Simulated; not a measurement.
# Ta6Cr2C4, a composed functional: a self-consistent calculation at fixed positions

Program: an electronic-structure code (development build), plane waves with its own PAW datasets. The cell is a known structure type with other elements put in, at an estimated volume. It was generated, and needn't be a real material.

## Input

Lengths are in Å, energies in eV and positions fractional. Keys for the starting density, mixing and convergence are left out.

```yaml
crystal:
  lattice:
    - [1.52382771, 2.63934622, 0.0]
    - [-1.52382771, 2.63934622, 0.0]
    - [0.0, 0.0, 18.87339404]
  atoms:
    - { symbol: Ta, position: [0.3333, 0.3334, 0.13418] }
    - { symbol: Ta, position: [0.6666, 0.6667, 0.63418] }
    - { symbol: Ta, position: [0.3333, 0.3334, 0.36582] }
    - { symbol: Ta, position: [0.6667, 0.6667, 0.86582] }
    - { symbol: Ta, position: [0.0, 0.0, 0.5] }
    - { symbol: Ta, position: [0.0, 0.0, 0.0] }
    - { symbol: Cr, position: [0.0, 0.0, 0.75] }
    - { symbol: Cr, position: [0.0, 0.0, 0.25] }
    - { symbol: C, position: [0.6667, 0.6666, 0.0683] }
    - { symbol: C, position: [0.3334, 0.3333, 0.5683] }
    - { symbol: C, position: [0.6667, 0.6666, 0.4317] }
    - { symbol: C, position: [0.3333, 0.3333, 0.9317] }
kpoints:
  mp_grid: { grid: [7, 7, 1], shift: [0.0, 0.0, 0.5] }
magnetization:
  spin_polarized: false
scf:
  occupations: { method: fermi_dirac }
  lower_state_search: "off"
hamiltonian:
  pseudopotentials: { kind: paw }
  xc: { exchange: { b88: 0.34, pbe: 0.66 }, correlation: lda }
basis:
  ecutwfc: 420
```

## Result

- Free energy: -68012.9610 eV per cell, -5667.7467 eV per atom (its zero depends on the PAW datasets)
- Energy extrapolated to zero smearing: -68012.8000 eV per cell
- Valence electrons: 122
- k-points at the start of the run: 16
- Spin: not polarised

Electrons near each atom are the smooth valence density's integral over a sphere (radii in Å: Ta 1.40, Cr 1.40, C 1.06). The spheres may overlap, only waves up to 11 Å⁻¹ are summed, and the values aren't ionic charges.

| Atom | Electrons |
|---|---|
| Ta 1 | 11.58 |
| Ta 2 | 11.58 |
| Ta 3 | 11.58 |
| Ta 4 | 11.58 |
| Ta 5 | 11.87 |
| Ta 6 | 11.87 |
| Cr 7 | 13.35 |
| Cr 8 | 13.35 |
| C 9 | 4.28 |
| C 10 | 4.28 |
| C 11 | 4.28 |
| C 12 | 4.28 |

Long-wave Fourier components of the smooth valence density, as its integral over the cell times exp(-iG·r), in electrons:

| h k l | d, Å | Re | Im |
|---|---|---|---|
| 0 0 2 | 9.437 | 1.60 | 0.00 |
| 0 0 4 | 4.718 | 3.32 | 0.00 |
| 0 0 6 | 3.146 | -4.60 | 0.00 |
| 0 1 0 | 2.639 | 13.0 | 0.00 |
| 1 0 0 | 2.639 | 13.0 | 0.00 |
| 1 1 0 | 2.639 | 13.0 | 0.00 |
| 0 1 1 | 2.614 | -11.2 | 0.01 |
| 0 1 -1 | 2.614 | 11.2 | -0.01 |
| 1 0 1 | 2.614 | -11.2 | 0.00 |
| 1 0 -1 | 2.614 | 11.2 | 0.00 |
| 1 1 1 | 2.614 | 11.2 | 0.00 |
| 1 1 -1 | 2.614 | -11.2 | 0.00 |
| 0 1 2 | 2.542 | -7.45 | 0.00 |
| 0 1 -2 | 2.542 | -7.45 | 0.00 |

This state isn't known to be the ground state.
